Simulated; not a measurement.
# Ca4FGa2, HSE06: a self-consistent calculation at fixed positions

Program: an electronic-structure code (development build), plane waves with its own PAW datasets. The cell is a known structure type with other elements put in, at an estimated volume. It was generated, and needn't be a real material.

## Input

Lengths are in Å, energies in eV and positions fractional. Keys for the starting density, mixing and convergence are left out.

```yaml
crystal:
  lattice:
    - [0.0, 4.517359, 0.0]
    - [4.517359, 0.0, 0.0]
    - [2.258679, 2.258679, -7.892097]
  atoms:
    - { symbol: Ca, position: [0.5, 0.0, 0.0] }
    - { symbol: Ca, position: [0.0, 0.5, 0.0] }
    - { symbol: Ca, position: [0.3332, 0.3332, 0.3336] }
    - { symbol: Ca, position: [0.6668, 0.6668, 0.6664] }
    - { symbol: F, position: [0.5, 0.5, 0.0] }
    - { symbol: Ga, position: [0.1387, 0.1387, 0.7226] }
    - { symbol: Ga, position: [0.8613, 0.8613, 0.2774] }
kpoints:
  mp_grid: { grid: [3, 3, 1], shift: [0, 0, 0] }
magnetization:
  spin_polarized: false
scf:
  occupations: { method: fermi_dirac }
hamiltonian:
  pseudopotentials: { kind: paw }
  xc: hse06
basis:
  ecutwfc: 420
```

## Result

The hybrid ran on the mesh above. Its free energy and density were then corrected to a 4×4×3 mesh, by adding the change that a PBE run showed between the two meshes.

- Free energy: -15648.8091 eV per cell, -2235.5442 eV per atom (its zero depends on the PAW datasets)
- Valence electrons: 73
- k-points at the start of the run: 4
- Spin: not polarised

Electrons near each atom are the smooth valence density's integral over a sphere (radii in Å: Ca 1.40, F 0.96, Ga 1.40). The spheres may overlap, only waves up to 11 Å⁻¹ are summed, and the values aren't ionic charges.

| Atom | Electrons |
|---|---|
| Ca 1 | 8.67 |
| Ca 2 | 8.67 |
| Ca 3 | 8.40 |
| Ca 4 | 8.40 |
| F 5 | 6.81 |
| Ga 6 | 11.94 |
| Ga 7 | 11.94 |

Long-wave Fourier components of the smooth valence density, as its integral over the cell times exp(-iG·r), in electrons:

| h k l | d, Å | Re | Im |
|---|---|---|---|
| 0 0 1 | 7.892 | 11.4 | 0.00 |
| 0 1 0 | 4.343 | 0.73 | 0.00 |
| 0 1 1 | 4.343 | 0.73 | 0.00 |
| 1 0 0 | 4.343 | 0.73 | 0.00 |
| 1 0 1 | 4.343 | 0.73 | 0.00 |
| 0 0 2 | 3.946 | -6.86 | 0.00 |
| 0 1 2 | 3.427 | -10.2 | 0.00 |
| 0 1 -1 | 3.427 | -10.2 | 0.00 |
| 1 0 2 | 3.427 | -10.2 | 0.00 |
| 1 0 -1 | 3.427 | -10.2 | 0.00 |
| 1 1 1 | 3.194 | 24.1 | 0.00 |
| 1 -1 0 | 3.194 | 24.2 | 0.00 |
| 1 1 0 | 2.961 | -14.2 | 0.00 |
| 1 1 2 | 2.961 | -14.2 | 0.00 |

This state isn't known to be the ground state.
